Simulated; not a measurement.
# Ge2BaAl2, a composed functional with spin-orbit coupling: a self-consistent calculation at fixed positions

Program: an electronic-structure code (development build), plane waves with its own PAW datasets. The cell is strained, with displaced atoms. It was generated, and needn't be a real material.

## Input

Lengths are in Å, energies in eV and positions fractional. Keys for the starting density, mixing and convergence are left out.

```yaml
crystal:
  lattice:
    - [0.077439, 4.062263, 0.067915]
    - [4.05223, 0.077439, -0.058112]
    - [2.158237, 1.960692, -6.763152]
  atoms:
    - { symbol: Ge, position: [0.372316, 0.360722, 0.261882] }
    - { symbol: Ge, position: [0.63187, 0.594211, 0.741418] }
    - { symbol: Ba, position: [0.020104, 0.97689, 0.984993] }
    - { symbol: Al, position: [0.767775, 0.20889, 0.521801] }
    - { symbol: Al, position: [0.243708, 0.757084, 0.511561] }
kpoints:
  mp_grid: { grid: [3, 3, 2], shift: [0, 0, 0] }
magnetization:
  noncollinear: true
  spin_orbit: true
scf:
  occupations: { method: fermi_dirac }
hamiltonian:
  pseudopotentials: { kind: paw_fr }
  xc:
    exchange: pbe
    correlation: pbe
    exx: { coeff: 0.294, omega: 0.252 }
basis:
  ecutwfc: 420
```

## Result

The hybrid ran on the mesh above. Its free energy and density were then corrected to a 5×5×3 mesh, by adding the change that a PBE run showed between the two meshes.

- Free energy: -15620.4273 eV per cell, -3124.0855 eV per atom (its zero depends on the PAW datasets)
- Valence electrons: 44
- k-points at the start of the run: 10
- Spin: spinor wavefunctions, with every site's spin moment under 0.01 μB

Electrons near each atom are the smooth valence density's integral over a sphere (radii in Å: Ge 1.40, Ba 1.40, Al 1.40). The spheres may overlap, only waves up to 11 Å⁻¹ are summed, and the values aren't ionic charges.

| Atom | Electrons |
|---|---|
| Ge 1 | 13.02 |
| Ge 2 | 13.22 |
| Ba 3 | 7.39 |
| Al 4 | 2.20 |
| Al 5 | 2.21 |

Long-wave Fourier components of the smooth valence density, as its integral over the cell times exp(-iG·r), in electrons:

| h k l | d, Å | Re | Im |
|---|---|---|---|
| 0 0 1 | 6.763 | 1.75 | 1.18 |
| 1 0 0 | 3.924 | -10.1 | -0.44 |
| 0 1 1 | 3.910 | -9.09 | -0.62 |
| 1 0 1 | 3.852 | -10.4 | 0.22 |
| 0 1 0 | 3.848 | -11.1 | -1.56 |
| 0 0 2 | 3.382 | -15.1 | 0.95 |
| 1 0 -1 | 3.068 | 18.6 | -0.79 |
| 0 1 2 | 3.057 | 19.5 | 3.07 |
| 0 1 -1 | 2.970 | 16.8 | 2.27 |
| 1 0 2 | 2.967 | 18.4 | -0.37 |
| 1 1 1 | 2.924 | 21.3 | 2.67 |
| 1 -1 0 | 2.812 | 20.6 | -3.57 |
| 1 1 0 | 2.687 | 3.66 | 0.11 |
| 1 1 2 | 2.680 | 0.48 | 0.21 |

This state isn't known to be the ground state.
